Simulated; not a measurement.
# In2Ce4Ge4, PBE: a self-consistent calculation at fixed positions

Program: an electronic-structure code (development build), plane waves with its own PAW datasets. The cell is strained, with displaced atoms. It was generated, and needn't be a real material.

## Input

Lengths are in Å, energies in eV and positions fractional. Keys for the starting density, mixing and convergence are left out.

```yaml
crystal:
  lattice:
    - [7.551751, 0.01664, 0.021606]
    - [0.01664, 7.445265, 0.064237]
    - [0.012515, 0.03721, 4.307434]
  atoms:
    - { symbol: In, position: [0.035132, 0.009758, 0.987518] }
    - { symbol: In, position: [0.514344, 0.493935, 0.013929] }
    - { symbol: Ce, position: [0.170834, 0.695431, 0.52351] }
    - { symbol: Ce, position: [0.319565, 0.201806, 0.481744] }
    - { symbol: Ce, position: [0.817507, 0.330392, 0.478256] }
    - { symbol: Ce, position: [0.706368, 0.788457, 0.518896] }
    - { symbol: Ge, position: [0.413486, 0.880468, 0.005779] }
    - { symbol: Ge, position: [0.123336, 0.384342, 0.993158] }
    - { symbol: Ge, position: [0.627606, 0.122187, 0.977396] }
    - { symbol: Ge, position: [0.911201, 0.626102, 0.012023] }
kpoints:
  mp_grid: { grid: [3, 3, 4], shift: [0.0, 0.5, 0.5] }
magnetization:
  spin_polarized: false
scf:
  occupations: { method: fermi_dirac }
  lower_state_search: "off"
hamiltonian:
  pseudopotentials: { kind: paw }
  xc: pbe
basis:
  ecutwfc: 420
```

## Result

- Free energy: -54683.9854 eV per cell, -5468.3985 eV per atom (its zero depends on the PAW datasets)
- Energy extrapolated to zero smearing: -54683.5717 eV per cell
- Valence electrons: 130
- k-points at the start of the run: 18
- Spin: not polarised

Electrons near each atom are the smooth valence density's integral over a sphere (radii in Å: In 1.40, Ce 1.40, Ge 1.40). The spheres may overlap, only waves up to 11 Å⁻¹ are summed, and the values aren't ionic charges.

| Atom | Electrons |
|---|---|
| In 1 | 11.46 |
| In 2 | 11.49 |
| Ce 3 | 9.36 |
| Ce 4 | 9.37 |
| Ce 5 | 9.38 |
| Ce 6 | 9.37 |
| Ge 7 | 13.02 |
| Ge 8 | 13.15 |
| Ge 9 | 13.04 |
| Ge 10 | 13.23 |

Long-wave Fourier components of the smooth valence density, as its integral over the cell times exp(-iG·r), in electrons:

| h k l | d, Å | Re | Im |
|---|---|---|---|
| 1 0 0 | 7.552 | 1.90 | -0.20 |
| 0 1 0 | 7.444 | -2.87 | 0.14 |
| 1 1 0 | 5.313 | -12.8 | 0.76 |
| 1 -1 0 | 5.290 | -9.85 | -3.44 |
| 0 0 1 | 4.307 | 36.2 | 0.86 |
| 2 0 0 | 3.776 | 9.71 | -6.87 |
| 0 1 1 | 3.756 | 0.87 | 1.67 |
| 1 0 1 | 3.750 | -1.30 | -0.88 |
| 1 0 -1 | 3.732 | -1.09 | -2.01 |
| 0 2 0 | 3.722 | 1.25 | 0.15 |
| 0 1 -1 | 3.700 | 2.47 | -3.51 |
| 2 1 0 | 3.373 | -12.8 | 3.60 |
| 1 1 1 | 3.373 | -5.58 | 0.60 |
| 2 -1 0 | 3.361 | 12.5 | -6.55 |

This state isn't known to be the ground state.
